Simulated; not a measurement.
# Br2Yb2O2, PBE +U: a self-consistent calculation at fixed positions

Program: an electronic-structure code (development build), plane waves with its own PAW datasets. The cell matches entry 1542172 of the Crystallography Open Database, at 1.039 times its volume per atom.

## Input

Lengths are in Å, energies in eV and positions fractional. Keys for the starting density, mixing and convergence are left out.

```yaml
crystal:
  lattice:
    - [3.833811, 0.0, 0.0]
    - [0.0, 3.833811, 0.0]
    - [0.0, 0.0, 8.41682]
  atoms:
    - { symbol: Br, position: [0.0, 0.5, 0.67] }
    - { symbol: Br, position: [0.5, 0.0, 0.33] }
    - { symbol: Yb, position: [0.0, 0.5, 0.133] }
    - { symbol: Yb, position: [0.5, 0.0, 0.867] }
    - { symbol: O, position: [0.0, 0.0, 0.0] }
    - { symbol: O, position: [0.5, 0.5, 0.0] }
kpoints:
  mp_grid: { grid: [5, 5, 2], shift: [0.0, 0.0, 0.0] }
magnetization:
  spin_polarized: true
scf:
  occupations: { method: gaussian, width: 0.1622 }
hamiltonian:
  pseudopotentials: { kind: paw }
  xc: pbe
  hubbard:
    projectors: all-electron-ortho-atomic
    sites: [{ species: Yb, l: f, u_eff: 3.85 }]
    double_counting: amf
basis:
  ecutwfc: 420
```

## Result

- Free energy: -34303.0040 eV per cell, -5717.1673 eV per atom (its zero depends on the PAW datasets)
- Energy extrapolated to zero smearing: -34303.0040 eV per cell
- Valence electrons: 74
- k-points at the start of the run: 12
- Spin: collinear
- Total spin moment of the cell: about 2.0 μB

Electrons near each atom are the smooth valence density's integral over a sphere (radii in Å: Br 1.40, Yb 1.40, O 0.95). The spheres may overlap, only waves up to 11 Å⁻¹ are summed, and the values aren't ionic charges. The spin moments are the program's own, from other spheres that don't overlap.

| Atom | Electrons | Spin moment, μB |
|---|---|---|
| Br 1 | 6.10 | 0.00 |
| Br 2 | 6.10 | 0.00 |
| Yb 3 | 21.98 | 0.98 |
| Yb 4 | 21.98 | 0.98 |
| O 5 | 5.77 | 0.01 |
| O 6 | 5.77 | 0.01 |

Long-wave Fourier components of the smooth valence density, as its integral over the cell times exp(-iG·r), in electrons:

| h k l | d, Å | Re | Im |
|---|---|---|---|
| 0 0 1 | 8.417 | 35.7 | 0.00 |
| 0 0 2 | 4.208 | 2.11 | 0.00 |
| 0 1 1 | 3.489 | 0.00 | 19.6 |
| 0 1 -1 | 3.489 | 0.00 | -19.6 |
| 1 0 1 | 3.489 | 0.00 | -19.6 |
| 1 0 -1 | 3.489 | 0.00 | 19.6 |
| 0 1 2 | 2.834 | 0.00 | 35.6 |
| 0 1 -2 | 2.834 | 0.00 | -35.6 |
| 1 0 2 | 2.834 | 0.00 | -35.6 |
| 1 0 -2 | 2.834 | 0.00 | 35.6 |
| 0 0 3 | 2.806 | -11.6 | 0.00 |
| 1 1 0 | 2.711 | -26.5 | 0.00 |
| 1 -1 0 | 2.711 | -26.5 | 0.00 |
| 1 1 1 | 2.580 | -9.64 | 0.00 |

This state isn't known to be the ground state.
